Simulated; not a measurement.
# Sr4Cl2O6Re2, r2SCAN +U: a self-consistent calculation at fixed positions

Program: an electronic-structure code (development build), plane waves with its own PAW datasets. The cell is a crystal's, with a point defect. It was generated, and needn't be a real material.

## Input

Lengths are in Å, energies in eV and positions fractional. Keys for the starting density, mixing and convergence are left out.

```yaml
crystal:
  lattice:
    - [3.818388, 0.06711, -0.025349]
    - [0.06711, 3.980221, -0.001236]
    - [-0.097241, -0.004742, 14.759199]
  atoms:
    - { symbol: Sr, position: [0.278298, 0.243452, 0.336265] }
    - { symbol: Cl, position: [0.731614, 0.787308, 0.659495] }
    - { symbol: O, position: [0.756302, 0.266492, 0.228402] }
    - { symbol: O, position: [0.23797, 0.729498, 0.227516] }
    - { symbol: O, position: [0.227362, 0.754885, 0.773081] }
    - { symbol: O, position: [0.759036, 0.264465, 0.766895] }
    - { symbol: Sr, position: [0.753939, 0.750257, 0.425238] }
    - { symbol: Cl, position: [0.186178, 0.245238, 0.565889] }
    - { symbol: O, position: [0.752785, 0.746763, 0.07505] }
    - { symbol: O, position: [0.281899, 0.267992, 0.921625] }
    - { symbol: Sr, position: [0.304424, 0.217533, 0.097294] }
    - { symbol: Sr, position: [0.720855, 0.770879, 0.908548] }
    - { symbol: Re, position: [0.747897, 0.757665, 0.208818] }
    - { symbol: Re, position: [0.22532, 0.25537, 0.783665] }
kpoints:
  mp_grid: { grid: [5, 5, 2], shift: [0.5, 0.5, 0.5] }
magnetization:
  spin_polarized: false
scf:
  occupations: { method: fermi_dirac }
  lower_state_search: "off"
hamiltonian:
  pseudopotentials: { kind: paw }
  xc: r2scan
  hubbard:
    projectors: all-electron-ortho-atomic
    sites: [{ species: Re, l: d, u: 4.18, j: 0.88 }]
total_charge: 1
basis:
  ecutwfc: 500
```

## Result

- Free energy: -41566.9892 eV per cell, -2969.0707 eV per atom (its zero depends on the PAW datasets)
- Energy extrapolated to zero smearing: -41566.8599 eV per cell
- Valence electrons: 119
- k-points at the start of the run: 25
- Spin: not polarised

Electrons near each atom are the smooth valence density's integral over a sphere (radii in Å: Sr 1.40, Cl 1.28, O 0.95, Re 1.40). The spheres may overlap, only waves up to 11 Å⁻¹ are summed, and the values aren't ionic charges.

| Atom | Electrons |
|---|---|
| Sr 1 | 8.29 |
| Cl 2 | 6.12 |
| O 3 | 5.80 |
| O 4 | 5.85 |
| O 5 | 5.68 |
| O 6 | 5.78 |
| Sr 7 | 8.15 |
| Cl 8 | 6.06 |
| O 9 | 5.70 |
| O 10 | 5.65 |
| Sr 11 | 8.08 |
| Sr 12 | 8.04 |
| Re 13 | 14.44 |
| Re 14 | 14.10 |

Eigenvalues of the Hubbard occupation matrices (for one spin):

- Re 13 5d: 0.32 0.43 0.63 0.65 0.79
- Re 14 5d: 0.31 0.36 0.54 0.59 0.71

Long-wave Fourier components of the smooth valence density, as its integral over the cell times exp(-iG·r), in electrons:

| h k l | d, Å | Re | Im |
|---|---|---|---|
| 0 0 1 | 14.758 | 12.9 | -4.00 |
| 0 0 2 | 7.379 | -30.3 | 2.25 |
| 0 0 3 | 4.919 | -15.3 | -1.98 |
| 0 1 0 | 3.978 | 1.56 | 0.32 |
| 0 1 -1 | 3.842 | -13.1 | 0.27 |
| 0 1 1 | 3.841 | 13.3 | 0.78 |
| 1 0 0 | 3.817 | -0.76 | 1.19 |
| 1 0 -1 | 3.707 | -16.6 | -3.21 |
| 0 0 4 | 3.690 | 8.47 | 1.46 |
| 1 0 1 | 3.683 | 9.19 | 3.04 |
| 0 1 -2 | 3.502 | -6.28 | 3.58 |
| 0 1 2 | 3.502 | 8.45 | 0.32 |
| 1 0 -2 | 3.408 | -10.6 | 2.53 |
| 1 0 2 | 3.372 | 6.09 | 1.02 |

This state isn't known to be the ground state.
